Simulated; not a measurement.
# K4O5Cs2Zn2, a composed functional: a self-consistent calculation at fixed positions

Program: an electronic-structure code (development build), plane waves with its own PAW datasets. The cell is a known structure type with other elements put in, at an estimated volume. It was generated, and needn't be a real material.

## Input

Lengths are in Å, energies in eV and positions fractional. Keys for the starting density, mixing and convergence are left out.

```yaml
crystal:
  lattice:
    - [3.534333, 5.688207, 0.0]
    - [3.534333, -5.688207, 0.0]
    - [0.214738, 0.0, -6.988426]
  atoms:
    - { symbol: K, position: [0.7781, 0.2219, 0.0] }
    - { symbol: K, position: [0.2219, 0.7781, 0.0] }
    - { symbol: O, position: [0.5715, 0.8597, 0.7742] }
    - { symbol: O, position: [0.1403, 0.4285, 0.2258] }
    - { symbol: O, position: [0.4285, 0.1403, 0.2258] }
    - { symbol: O, position: [0.8597, 0.5715, 0.7742] }
    - { symbol: Cs, position: [0.3285, 0.3285, 0.8064] }
    - { symbol: Cs, position: [0.6715, 0.6715, 0.1936] }
    - { symbol: Zn, position: [0.1931, 0.1931, 0.3183] }
    - { symbol: Zn, position: [0.8069, 0.8069, 0.6817] }
    - { symbol: O, position: [0.0, 0.0, 0.5] }
    - { symbol: K, position: [0.2455, 0.7545, 0.5] }
    - { symbol: K, position: [0.7545, 0.2455, 0.5] }
kpoints:
  mp_grid: { grid: [3, 3, 3], shift: [0.0, 0.0, 0.0] }
magnetization:
  spin_polarized: false
scf:
  occupations: { method: methfessel_paxton, width: 0.0235 }
  lower_state_search: "off"
hamiltonian:
  pseudopotentials: { kind: paw }
  xc: { exchange: r2scan, correlation: pbe }
basis:
  ecutwfc: 500
```

## Result

- Free energy: -27039.4279 eV per cell, -2079.9560 eV per atom (its zero depends on the PAW datasets)
- Energy extrapolated to zero smearing: -27039.4279 eV per cell
- Valence electrons: 108
- k-points at the start of the run: 10
- Spin: not polarised

Electrons near each atom are the smooth valence density's integral over a sphere (radii in Å: K 1.40, O 0.95, Cs 1.40, Zn 1.40). The spheres may overlap, only waves up to 11 Å⁻¹ are summed, and the values aren't ionic charges.

| Atom | Electrons |
|---|---|
| K 1 | 7.90 |
| K 2 | 7.90 |
| O 3 | 5.63 |
| O 4 | 5.63 |
| O 5 | 5.63 |
| O 6 | 5.63 |
| Cs 7 | 6.70 |
| Cs 8 | 6.70 |
| Zn 9 | 12.21 |
| Zn 10 | 12.21 |
| O 11 | 5.74 |
| K 12 | 7.87 |
| K 13 | 7.87 |

Long-wave Fourier components of the smooth valence density, as its integral over the cell times exp(-iG·r), in electrons:

| h k l | d, Å | Re | Im |
|---|---|---|---|
| 0 0 1 | 6.988 | -6.53 | 0.00 |
| 0 1 0 | 6.002 | 7.03 | 0.00 |
| 1 0 0 | 6.002 | 7.03 | 0.00 |
| 1 -1 0 | 5.688 | 5.48 | 0.00 |
| 0 1 1 | 4.613 | -30.6 | 0.00 |
| 1 0 1 | 4.613 | -30.6 | 0.00 |
| 0 1 -1 | 4.496 | 12.9 | 0.00 |
| 1 0 -1 | 4.496 | 12.9 | 0.00 |
| 1 -1 1 | 4.412 | -10.2 | 0.00 |
| 1 -1 -1 | 4.412 | -10.2 | 0.00 |
| 1 1 0 | 3.533 | -8.50 | 0.00 |
| 0 0 2 | 3.494 | -9.17 | 0.00 |
| 1 -2 0 | 3.341 | 5.02 | 0.00 |
| 2 -1 0 | 3.341 | 5.02 | 0.00 |

This state isn't known to be the ground state.
